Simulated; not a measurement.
# NaO2Rh, PBE: a self-consistent calculation at fixed positions

Program: an electronic-structure code (development build), plane waves with its own PAW datasets. The cell is disordered. It was generated, and needn't be a real material.

## Input

Lengths are in Å, energies in eV and positions fractional. Keys for the starting density, mixing and convergence are left out.

```yaml
crystal:
  lattice:
    - [3.969713, -0.375273, -0.376678]
    - [0.035163, 3.210544, -0.035106]
    - [0.297072, 0.15666, 3.527807]
  atoms:
    - { symbol: Na, position: [0.398179, 0.485636, 0.777673] }
    - { symbol: O, position: [0.884729, 0.215434, 0.764655] }
    - { symbol: O, position: [0.134601, 0.964695, 0.492178] }
    - { symbol: Rh, position: [0.677233, 0.008573, 0.270321] }
kpoints:
  mp_grid: { grid: [5, 6, 5], shift: [0.0, 0.0, 0.0] }
magnetization:
  spin_polarized: false
scf:
  occupations: { method: tetrahedron }
  lower_state_search: "off"
hamiltonian:
  pseudopotentials: { kind: paw }
  xc: pbe
basis:
  ecutwfc: 420
```

## Result

- Free energy: -9018.2993 eV per cell, -2254.5748 eV per atom (its zero depends on the PAW datasets)
- Valence electrons: 38
- k-points at the start of the run: 76
- Spin: not polarised

Electrons near each atom are the smooth valence density's integral over a sphere (radii in Å: Na 1.40, O 0.95, Rh 1.40). The spheres may overlap, only waves up to 11 Å⁻¹ are summed, and the values aren't ionic charges.

| Atom | Electrons |
|---|---|
| Na 1 | 8.94 |
| O 2 | 5.58 |
| O 3 | 5.57 |
| Rh 4 | 16.40 |

Long-wave Fourier components of the smooth valence density, as the integral over the cell of the density times exp(-iG·r), in electrons:

| h k l | d, Å | Re | Im |
|---|---|---|---|
| 1 0 0 | 3.991 | -4.53 | 6.68 |
| 0 0 1 | 3.541 | -4.65 | -0.47 |
| 0 1 0 | 3.198 | 9.60 | -4.62 |
| 1 0 -1 | 2.665 | -12.2 | -0.56 |
| 1 0 1 | 2.634 | 6.81 | 3.62 |
| 1 -1 0 | 2.601 | 0.66 | 11.3 |
| 0 1 1 | 2.414 | -1.94 | -15.1 |
| 1 1 0 | 2.402 | 6.97 | 7.60 |
| 0 1 -1 | 2.336 | -8.92 | 12.2 |
| 1 -1 -1 | 2.132 | -1.00 | -3.68 |
| 1 -1 1 | 2.063 | 0.23 | 9.04 |
| 1 1 1 | 2.005 | 3.16 | 10.1 |
| 2 0 0 | 1.996 | -2.64 | -0.34 |
| 1 1 -1 | 1.972 | -5.12 | -7.23 |

This state isn't known to be the ground state.
